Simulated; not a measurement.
# Y2C2I2, r2SCAN: a self-consistent calculation at fixed positions

Program: an electronic-structure code (development build), plane waves with its own PAW datasets. The cell is a slab in vacuum. It was generated, and needn't be a real material.

## Input

Lengths are in Å, energies in eV and positions fractional. Keys for the starting density, mixing and convergence are left out.

```yaml
crystal:
  lattice:
    - [3.985816, 0.0, 0.0]
    - [-1.987829, 3.693394, 0.0]
    - [0.0, 0.0, 24.08100036]
  atoms:
    - { symbol: "Y", position: [0.18962, 0.362264, 0.43800166] }
    - { symbol: "Y", position: [0.883514, 0.797322, 0.56189212] }
    - { symbol: C, position: [0.473357, 0.940309, 0.48607276] }
    - { symbol: C, position: [0.605947, 0.228377, 0.51440907] }
    - { symbol: I, position: [0.226024, 0.483636, 0.64702463] }
    - { symbol: I, position: [0.825815, 0.671299, 0.35297537] }
kpoints:
  mp_grid: { grid: [5, 5, 1], shift: [0.0, 0.5, 0.0] }
magnetization:
  spin_polarized: false
scf:
  occupations: { method: fermi_dirac, width: 0.0498 }
  lower_state_search: "off"
hamiltonian:
  pseudopotentials: { kind: paw }
  xc: r2scan
efield:
  axis: 3
  dipole_correction: true
basis:
  ecutwfc: 500
```

## Result

- Free energy: -23284.8026 eV per cell, -3880.8004 eV per atom (its zero depends on the PAW datasets)
- Energy extrapolated to zero smearing: -23284.7934 eV per cell
- Valence electrons: 64
- k-points at the start of the run: 13
- Spin: not polarised

Electrons near each atom are the smooth valence density's integral over a sphere (radii in Å: Y 1.40, C 1.06, I 1.40). The spheres may overlap, only waves up to 11 Å⁻¹ are summed, and the values aren't ionic charges.

| Atom | Electrons |
|---|---|
| Y 1 | 8.80 |
| Y 2 | 8.81 |
| C 3 | 4.30 |
| C 4 | 4.30 |
| I 5 | 15.16 |
| I 6 | 15.16 |

Long-wave Fourier components of the smooth valence density, as its integral over the cell times exp(-iG·r), in electrons:

| h k l | d, Å | Re | Im |
|---|---|---|---|
| 0 0 1 | 24.081 | -48.2 | 0.01 |
| 0 0 2 | 12.040 | 13.4 | -0.01 |
| 0 0 3 | 8.027 | 14.4 | 0.03 |
| 0 0 4 | 6.020 | -18.0 | -0.04 |
| 0 0 5 | 4.816 | 2.22 | 0.05 |
| 0 0 6 | 4.013 | 14.1 | -0.07 |
| 0 1 0 | 3.693 | -16.8 | 8.79 |
| 0 1 1 | 3.651 | 15.2 | -7.84 |
| 0 1 -1 | 3.651 | 4.21 | -2.17 |
| 0 1 2 | 3.531 | 1.53 | -1.04 |
| 0 1 -2 | 3.531 | 10.0 | -5.30 |
| 1 0 0 | 3.510 | 8.85 | -1.48 |
| 1 -1 0 | 3.506 | 9.32 | 2.89 |
| 1 0 1 | 3.473 | 7.56 | -0.98 |

This state isn't known to be the ground state.
